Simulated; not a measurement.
# Li2Gd2Br4, PBE +U: a self-consistent calculation at fixed positions

Program: an electronic-structure code (development build), plane waves with its own PAW datasets. The cell is a known structure type with other elements put in, at an estimated volume. It was generated, and needn't be a real material.

## Input

Lengths are in Å, energies in eV and positions fractional. Keys for the starting density, mixing and convergence are left out.

```yaml
crystal:
  lattice:
    - [4.13884894, 0.0, 0.0]
    - [-4.13884993, 7.16870625, 0.0]
    - [-2.06942497, 1.19478141, 6.84703247]
  atoms:
    - { symbol: Li, position: [0.0, 0.0, 0.0] }
    - { symbol: Li, position: [0.0, 0.5, 0.0] }
    - { symbol: Gd, position: [0.5, 0.25, 0.5] }
    - { symbol: Gd, position: [0.5, 0.75, 0.5] }
    - { symbol: Br, position: [0.24472, 0.37764, 0.73416] }
    - { symbol: Br, position: [0.24472, 0.87764, 0.73416] }
    - { symbol: Br, position: [0.75528, 0.12236, 0.26584] }
    - { symbol: Br, position: [0.75528, 0.62236, 0.26584] }
kpoints:
  mp_grid: { grid: [5, 3, 3], shift: [0.5, 0.0, 0.5] }
magnetization:
  spin_polarized: true
scf:
  occupations: { method: fermi_dirac }
hamiltonian:
  pseudopotentials: { kind: paw }
  xc: pbe
  hubbard:
    projectors: all-electron-ortho-atomic
    sites: [{ species: Gd, l: f, u_eff: 6.09 }]
basis:
  ecutwfc: 420
```

## Result

- Free energy: -30214.0670 eV per cell, -3776.7584 eV per atom (its zero depends on the PAW datasets)
- Energy extrapolated to zero smearing: -30213.9882 eV per cell
- Valence electrons: 70
- k-points at the start of the run: 23 (the crystal's symmetry wasn't imposed)
- Spin: collinear
- Total spin moment of the cell: about 0.0 μB

Electrons near each atom are the smooth valence density's integral over a sphere (radii in Å: Li 1.40, Gd 1.40, Br 1.40). The spheres may overlap, only waves up to 11 Å⁻¹ are summed, and the values aren't ionic charges. The spin moments are the program's own, from other spheres that don't overlap.

| Atom | Electrons | Spin moment, μB |
|---|---|---|
| Li 1 | 2.30 | 0.00 |
| Li 2 | 2.30 | 0.00 |
| Gd 3 | 15.84 | 7.32 |
| Gd 4 | 15.84 | -7.32 |
| Br 5 | 6.18 | 0.00 |
| Br 6 | 6.18 | 0.00 |
| Br 7 | 6.18 | 0.00 |
| Br 8 | 6.18 | 0.00 |

Long-wave Fourier components of the smooth valence density, as its integral over the cell times exp(-iG·r), in electrons:

| h k l | d, Å | Re | Im |
|---|---|---|---|
| 0 0 1 | 6.847 | -28.9 | 0.00 |
| 0 2 0 | 3.531 | -19.3 | 0.00 |
| 1 -2 -1 | 3.531 | -19.4 | 0.00 |
| 1 0 0 | 3.531 | -19.4 | 0.00 |
| 0 0 2 | 3.424 | 13.0 | 0.00 |
| 0 2 1 | 3.384 | 12.8 | 0.00 |
| 1 -2 0 | 3.384 | 12.8 | 0.00 |
| 1 0 -1 | 3.384 | 12.8 | 0.00 |
| 0 2 -1 | 2.939 | 34.6 | 0.00 |
| 1 -2 -2 | 2.939 | 34.7 | 0.00 |
| 1 0 1 | 2.939 | 34.7 | 0.00 |
| 0 2 2 | 2.701 | -14.1 | 0.00 |
| 1 -2 1 | 2.701 | -14.1 | 0.00 |
| 1 0 -2 | 2.701 | -14.1 | 0.00 |

This state isn't known to be the ground state.
